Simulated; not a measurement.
# WGa, r2SCAN +U: a self-consistent calculation at fixed positions

Program: an electronic-structure code (development build), plane waves with its own PAW datasets. The cell is a known structure type with other elements put in, at an estimated volume. It was generated, and needn't be a real material.

## Input

Lengths are in Å, energies in eV and positions fractional. Keys for the starting density, mixing and convergence are left out.

```yaml
crystal:
  lattice:
    - [1.65256831, 2.86232848, 0.0]
    - [-1.65256831, 2.86232848, 0.0]
    - [0.0, 0.0, 3.22645387]
  atoms:
    - { symbol: W, position: [0.0, 0.0, 0.0] }
    - { symbol: Ga, position: [0.6667, 0.6666, 0.5] }
kpoints:
  mp_grid: { grid: [6, 6, 6], shift: [0.0, 0.0, 0.5] }
magnetization:
  spin_polarized: false
scf:
  occupations: { method: fermi_dirac }
  lower_state_search: "off"
hamiltonian:
  pseudopotentials: { kind: paw }
  xc: r2scan
  hubbard:
    projectors: all-electron-ortho-atomic
    sites: [{ species: W, l: d, u_eff: 1.68 }]
basis:
  ecutwfc: 500
```

## Result

- Free energy: -14183.7978 eV per cell, -7091.8989 eV per atom (its zero depends on the PAW datasets)
- Energy extrapolated to zero smearing: -14183.7695 eV per cell
- Valence electrons: 27
- k-points at the start of the run: 39
- Spin: not polarised

Electrons near each atom are the smooth valence density's integral over a sphere (radii in Å: W 1.40, Ga 1.40). The spheres may overlap, only waves up to 11 Å⁻¹ are summed, and the values aren't ionic charges.

| Atom | Electrons |
|---|---|
| W 1 | 12.61 |
| Ga 2 | 12.91 |

Eigenvalues of the Hubbard occupation matrices (for one spin):

- W 1 5d: 0.48 0.48 0.52 0.55 0.55

Long-wave Fourier components of the smooth valence density, as its integral over the cell times exp(-iG·r), in electrons:

| h k l | d, Å | Re | Im |
|---|---|---|---|
| 0 0 1 | 3.227 | -1.60 | 0.00 |
| 0 1 0 | 2.862 | 2.51 | 7.67 |
| 1 0 0 | 2.862 | 2.52 | 7.67 |
| 1 1 0 | 2.862 | 2.52 | -7.67 |
| 0 1 1 | 2.141 | 8.04 | -6.30 |
| 0 1 -1 | 2.141 | 8.04 | -6.30 |
| 1 0 1 | 2.141 | 8.03 | -6.31 |
| 1 0 -1 | 2.141 | 8.03 | -6.31 |
| 1 1 1 | 2.141 | 8.03 | 6.31 |
| 1 1 -1 | 2.141 | 8.03 | 6.31 |
| 1 2 0 | 1.653 | 8.44 | 0.00 |
| 1 -1 0 | 1.653 | 8.44 | 0.00 |
| 2 1 0 | 1.653 | 8.44 | 0.00 |
| 0 0 2 | 1.613 | 7.99 | 0.00 |

This state isn't known to be the ground state.
